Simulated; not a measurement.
# Be16O15, r2SCAN: a self-consistent calculation at fixed positions

Program: an electronic-structure code (development build), plane waves with its own PAW datasets. The cell is a crystal's, with a point defect. It was generated, and needn't be a real material.

## Input

Lengths are in Å, energies in eV and positions fractional. Keys for the starting density, mixing and convergence are left out.

```yaml
crystal:
  lattice:
    - [5.35896333, 0.0, 0.0]
    - [-2.67948167, 4.64099838, 0.0]
    - [0.0, 0.0, 8.65472578]
  atoms:
    - { symbol: Be, position: [0.166666667, 0.833333333, 0.0] }
    - { symbol: Be, position: [0.166666667, 0.833333333, 0.5] }
    - { symbol: Be, position: [0.171602795, 0.335801397, 0.000895907], spin: 0.25 }
    - { symbol: Be, position: [0.166666667, 0.333333333, 0.5] }
    - { symbol: Be, position: [0.664198603, 0.828397205, 0.000895907], spin: 0.25 }
    - { symbol: Be, position: [0.666666667, 0.833333333, 0.5] }
    - { symbol: Be, position: [0.664198603, 0.335801397, 0.000895907], spin: 0.25 }
    - { symbol: Be, position: [0.666666667, 0.333333333, 0.5] }
    - { symbol: Be, position: [0.333333333, 0.666666667, 0.25] }
    - { symbol: Be, position: [0.333333333, 0.666666667, 0.75] }
    - { symbol: Be, position: [0.333333333, 0.166666667, 0.25] }
    - { symbol: Be, position: [0.333333333, 0.166666667, 0.75] }
    - { symbol: Be, position: [0.833333333, 0.666666667, 0.25] }
    - { symbol: Be, position: [0.833333333, 0.666666667, 0.75] }
    - { symbol: Be, position: [0.833333333, 0.166666667, 0.25] }
    - { symbol: Be, position: [0.833333333, 0.166666667, 0.747205549], spin: 0.25 }
    - { symbol: O, position: [0.166666667, 0.833333333, 0.1895] }
    - { symbol: O, position: [0.166666667, 0.833333333, 0.6895] }
    - { symbol: O, position: [0.166666667, 0.333333333, 0.1895] }
    - { symbol: O, position: [0.166666667, 0.333333333, 0.6895] }
    - { symbol: O, position: [0.666666667, 0.833333333, 0.1895] }
    - { symbol: O, position: [0.666666667, 0.833333333, 0.6895] }
    - { symbol: O, position: [0.666666667, 0.333333333, 0.1895] }
    - { symbol: O, position: [0.666666667, 0.333333333, 0.6895] }
    - { symbol: O, position: [0.333333333, 0.666666667, 0.4395] }
    - { symbol: O, position: [0.333333333, 0.666666667, 0.9395] }
    - { symbol: O, position: [0.333333333, 0.166666667, 0.4395] }
    - { symbol: O, position: [0.333333333, 0.166666667, 0.9395] }
    - { symbol: O, position: [0.833333333, 0.666666667, 0.4395] }
    - { symbol: O, position: [0.833333333, 0.666666667, 0.9395] }
    - { symbol: O, position: [0.833333333, 0.166666667, 0.4395] }
kpoints:
  mp_grid: { grid: [4, 4, 2], shift: [0.0, 0.0, 0.5] }
magnetization:
  spin_polarized: true
scf:
  occupations: { method: gaussian, width: 0.049 }
hamiltonian:
  pseudopotentials: { kind: paw }
  xc: r2scan
basis:
  ecutwfc: 500
total_charge: 1
```

## Result

- Free energy: -10078.7684 eV per cell, -325.1216 eV per atom (its zero depends on the PAW datasets)
- Energy extrapolated to zero smearing: -10078.7684 eV per cell
- Valence electrons: 121
- k-points at the start of the run: 5
- Spin: collinear
- Total spin moment of the cell: about 1.0 μB

Electrons near each atom are the smooth valence density's integral over a sphere (radii in Å: Be 1.31, O 0.95). The spheres may overlap, only waves up to 11 Å⁻¹ are summed, and the values aren't ionic charges. The spin moments are the program's own, from other spheres that don't overlap.

| Atom | Electrons | Spin moment, μB |
|---|---|---|
| Be 1 | 4.59 | 0.00 |
| Be 2 | 4.59 | 0.00 |
| Be 3 | 3.82 | 0.03 |
| Be 4 | 4.58 | 0.00 |
| Be 5 | 3.82 | 0.03 |
| Be 6 | 4.58 | 0.00 |
| Be 7 | 3.82 | 0.03 |
| Be 8 | 4.58 | 0.00 |
| Be 9 | 4.58 | 0.00 |
| Be 10 | 4.59 | 0.00 |
| Be 11 | 4.58 | 0.00 |
| Be 12 | 4.59 | 0.00 |
| Be 13 | 4.58 | 0.00 |
| Be 14 | 4.59 | 0.00 |
| Be 15 | 4.58 | 0.00 |
| Be 16 | 3.85 | 0.02 |
| O 17 | 5.98 | 0.00 |
| O 18 | 5.98 | 0.00 |
| O 19 | 5.97 | 0.02 |
| O 20 | 5.97 | 0.02 |
| O 21 | 5.97 | 0.02 |
| O 22 | 5.97 | 0.02 |
| O 23 | 5.97 | 0.02 |
| O 24 | 5.97 | 0.02 |
| O 25 | 5.98 | 0.00 |
| O 26 | 5.97 | 0.02 |
| O 27 | 5.98 | 0.00 |
| O 28 | 5.97 | 0.02 |
| O 29 | 5.98 | 0.00 |
| O 30 | 5.97 | 0.02 |
| O 31 | 5.98 | 0.00 |

Long-wave Fourier components of the smooth valence density, as its integral over the cell times exp(-iG·r), in electrons:

| h k l | d, Å | Re | Im |
|---|---|---|---|
| 0 0 1 | 8.655 | -5.64 | -2.27 |
| 0 1 0 | 4.641 | -2.76 | 4.83 |
| 1 0 0 | 4.641 | -2.76 | -4.83 |
| 1 -1 0 | 4.641 | 2.76 | -4.83 |
| 0 0 2 | 4.327 | -3.94 | -3.80 |
| 0 1 1 | 4.090 | -4.23 | 3.32 |
| 0 1 -1 | 4.090 | -0.80 | 5.30 |
| 1 0 1 | 4.090 | -0.80 | -5.30 |
| 1 0 -1 | 4.090 | -4.23 | -3.32 |
| 1 -1 1 | 4.090 | 4.23 | -3.32 |
| 1 -1 -1 | 4.090 | 0.80 | -5.30 |
| 0 1 2 | 3.165 | -4.60 | 1.31 |
| 0 1 -2 | 3.165 | 1.07 | 4.64 |
| 1 0 2 | 3.165 | 1.07 | -4.64 |

This state isn't known to be the ground state.
